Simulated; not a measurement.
# SnLiRePd, r2SCAN: a self-consistent calculation at fixed positions

Program: an electronic-structure code (development build), plane waves with its own PAW datasets. The cell is a known structure type with other elements put in, then strained and with its atoms displaced. It was generated, and needn't be a real material.

## Input

Lengths are in Å, energies in eV and positions fractional. Keys for the starting density, mixing and convergence are left out.

```yaml
crystal:
  lattice:
    - [0.002661, 3.194847, 3.208925]
    - [3.233348, -0.003684, 3.215271]
    - [3.226375, 3.194219, 0.003289]
  atoms:
    - { symbol: Sn, position: [0.981058, 0.98518, 0.995725] }
    - { symbol: Li, position: [0.733086, 0.773445, 0.732146] }
    - { symbol: Re, position: [0.472592, 0.507005, 0.484133] }
    - { symbol: Pd, position: [0.275207, 0.244748, 0.285133] }
kpoints:
  mp_grid: { grid: [5, 5, 5], shift: [0.0, 0.5, 0.5] }
magnetization:
  spin_polarized: false
scf:
  occupations: { method: methfessel_paxton, width: 0.0366 }
  lower_state_search: "off"
hamiltonian:
  pseudopotentials: { kind: paw }
  xc: r2scan
basis:
  ecutwfc: 500
```

## Result

- Free energy: -24108.2939 eV per cell, -6027.0735 eV per atom (its zero depends on the PAW datasets)
- Energy extrapolated to zero smearing: -24108.2939 eV per cell
- Valence electrons: 50
- k-points at the start of the run: 63
- Spin: not polarised

Electrons near each atom are the smooth valence density's integral over a sphere (radii in Å: Sn 1.40, Li 1.40, Re 1.40, Pd 1.40). The spheres may overlap, only waves up to 11 Å⁻¹ are summed, and the values aren't ionic charges.

| Atom | Electrons |
|---|---|
| Sn 1 | 12.30 |
| Li 2 | 3.08 |
| Re 3 | 13.46 |
| Pd 4 | 17.55 |

Long-wave Fourier components of the smooth valence density, as its integral over the cell times exp(-iG·r), in electrons:

| h k l | d, Å | Re | Im |
|---|---|---|---|
| 0 1 0 | 3.715 | 0.29 | -9.98 |
| 1 1 1 | 3.709 | 4.19 | 10.5 |
| 1 0 0 | 3.705 | -2.68 | -11.7 |
| 0 0 1 | 3.704 | -3.55 | -11.7 |
| 0 1 1 | 3.228 | 3.37 | 3.92 |
| 1 1 0 | 3.210 | 3.04 | 4.59 |
| 1 0 1 | 3.196 | 3.70 | 7.77 |
| 1 2 1 | 2.280 | 21.5 | 0.19 |
| 1 0 -1 | 2.273 | 22.0 | 1.51 |
| 1 -1 0 | 2.273 | 21.7 | 0.08 |
| 1 1 2 | 2.270 | 20.2 | -1.00 |
| 0 1 -1 | 2.266 | 21.6 | 1.40 |
| 2 1 1 | 2.264 | 20.1 | 0.38 |
| 0 2 1 | 1.947 | 1.47 | 6.52 |

This state isn't known to be the ground state.
